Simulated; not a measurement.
# P2Nb2Ca2, r2SCAN: a self-consistent calculation at fixed positions

Program: an electronic-structure code (development build), plane waves with its own PAW datasets. The cell is a known structure type with other elements put in, at an estimated volume. It was generated, and needn't be a real material.

## Input

Lengths are in Å, energies in eV and positions fractional. Keys for the starting density, mixing and convergence are left out.

```yaml
crystal:
  lattice:
    - [4.22259854, 0.0, 0.0]
    - [-2.11129927, 3.65687995, 0.0]
    - [0.0, 0.0, 7.82846961]
  atoms:
    - { symbol: P, position: [0.3333, 0.6667, 0.75] }
    - { symbol: P, position: [0.6666, 0.3333, 0.25] }
    - { symbol: Nb, position: [0.3333, 0.6667, 0.25] }
    - { symbol: Nb, position: [0.6666, 0.3333, 0.75] }
    - { symbol: Ca, position: [0.0, 0.0, 0.0] }
    - { symbol: Ca, position: [0.0, 0.0, 0.5] }
kpoints:
  mp_grid: { grid: [5, 5, 3], shift: [0.0, 0.0, 0.5] }
magnetization:
  spin_polarized: false
scf:
  occupations: { method: fermi_dirac, width: 0.0357 }
  lower_state_search: "off"
hamiltonian:
  pseudopotentials: { kind: paw }
  xc: r2scan
basis:
  ecutwfc: 500
```

## Result

- Free energy: -14289.6204 eV per cell, -2381.6034 eV per atom (its zero depends on the PAW datasets)
- Energy extrapolated to zero smearing: -14289.6052 eV per cell
- Valence electrons: 56
- k-points at the start of the run: 18
- Spin: not polarised

Electrons near each atom are the smooth valence density's integral over a sphere (radii in Å: P 1.39, Nb 1.40, Ca 1.40). The spheres may overlap, only waves up to 11 Å⁻¹ are summed, and the values aren't ionic charges.

| Atom | Electrons |
|---|---|
| P 1 | 4.89 |
| P 2 | 4.89 |
| Nb 3 | 11.58 |
| Nb 4 | 11.58 |
| Ca 5 | 8.59 |
| Ca 6 | 8.59 |

Long-wave Fourier components of the smooth valence density, as its integral over the cell times exp(-iG·r), in electrons:

| h k l | d, Å | Re | Im |
|---|---|---|---|
| 0 0 2 | 3.914 | -9.41 | 0.00 |
| 0 1 0 | 3.657 | 2.20 | 0.00 |
| 1 0 0 | 3.657 | 2.20 | 0.00 |
| 1 -1 0 | 3.657 | 2.20 | 0.00 |
| 0 1 1 | 3.313 | 9.24 | 0.00 |
| 0 1 -1 | 3.313 | -9.24 | 0.00 |
| 1 0 1 | 3.313 | -9.24 | 0.00 |
| 1 0 -1 | 3.313 | 9.24 | 0.00 |
| 1 -1 1 | 3.313 | 9.24 | 0.00 |
| 1 -1 -1 | 3.313 | -9.24 | 0.00 |
| 0 1 2 | 2.672 | 17.4 | 0.00 |
| 0 1 -2 | 2.672 | 17.4 | 0.00 |
| 1 0 2 | 2.672 | 17.4 | 0.00 |
| 1 0 -2 | 2.672 | 17.4 | 0.00 |

This state isn't known to be the ground state.
